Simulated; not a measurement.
# Be2C2O6, r2SCAN: a self-consistent calculation at fixed positions

Program: an electronic-structure code (development build), plane waves with its own PAW datasets. The cell is a known structure type with other elements put in, at an estimated volume. It was generated, and needn't be a real material.

## Input

Lengths are in Å, energies in eV and positions fractional. Keys for the starting density, mixing and convergence are left out.

```yaml
crystal:
  lattice:
    - [4.596986, 0.0, 0.0]
    - [-2.298493, 3.981109, 0.0]
    - [0.0, -2.65407, 4.945882]
  atoms:
    - { symbol: Be, position: [0.0, 0.0, 0.0] }
    - { symbol: Be, position: [0.5, 0.0, 0.5] }
    - { symbol: C, position: [0.25, 0.5, 0.75] }
    - { symbol: C, position: [0.75, 0.5, 0.25] }
    - { symbol: O, position: [0.5181, 0.5, 0.75] }
    - { symbol: O, position: [0.25, 0.7681, 0.75] }
    - { symbol: O, position: [0.9819, 0.2319, 0.75] }
    - { symbol: O, position: [0.4819, 0.5, 0.25] }
    - { symbol: O, position: [0.75, 0.2319, 0.25] }
    - { symbol: O, position: [0.0181, 0.7681, 0.25] }
kpoints:
  mp_grid: { grid: [5, 5, 4], shift: [0.0, 0.5, 0.5] }
magnetization:
  spin_polarized: false
scf:
  occupations: { method: fermi_dirac }
  lower_state_search: "off"
hamiltonian:
  pseudopotentials: { kind: paw }
  xc: r2scan
basis:
  ecutwfc: 500
```

## Result

- Free energy: -4101.0435 eV per cell, -410.1043 eV per atom (its zero depends on the PAW datasets)
- Energy extrapolated to zero smearing: -4101.0435 eV per cell
- Valence electrons: 48
- k-points at the start of the run: 30
- Spin: not polarised

Electrons near each atom are the smooth valence density's integral over a sphere (radii in Å: Be 1.31, C 1.06, O 0.95). The spheres may overlap, only waves up to 11 Å⁻¹ are summed, and the values aren't ionic charges.

| Atom | Electrons |
|---|---|
| Be 1 | 1.35 |
| Be 2 | 1.35 |
| C 3 | 6.63 |
| C 4 | 6.63 |
| O 5 | 6.07 |
| O 6 | 6.07 |
| O 7 | 6.07 |
| O 8 | 6.07 |
| O 9 | 6.07 |
| O 10 | 6.07 |

Long-wave Fourier components of the smooth valence density, as its integral over the cell times exp(-iG·r), in electrons:

| h k l | d, Å | Re | Im |
|---|---|---|---|
| 0 1 0 | 3.508 | -11.1 | 0.00 |
| 1 0 -1 | 3.508 | -11.1 | 0.00 |
| 1 -1 1 | 3.508 | -11.1 | 0.00 |
| 0 1 -2 | 2.714 | 10.3 | 0.00 |
| 1 0 1 | 2.714 | 10.3 | 0.00 |
| 1 -1 -1 | 2.714 | 10.3 | 0.00 |
| 0 0 2 | 2.473 | -26.3 | 0.00 |
| 1 1 -1 | 2.299 | -5.85 | 0.00 |
| 1 -2 1 | 2.299 | -5.85 | 0.00 |
| 2 -1 0 | 2.299 | -5.85 | 0.00 |
| 1 1 -2 | 2.084 | -14.3 | 0.00 |
| 1 -2 2 | 2.084 | 14.3 | 0.00 |
| 1 1 0 | 2.084 | 14.3 | 0.00 |
| 1 -2 0 | 2.084 | -14.3 | 0.00 |

This state isn't known to be the ground state.
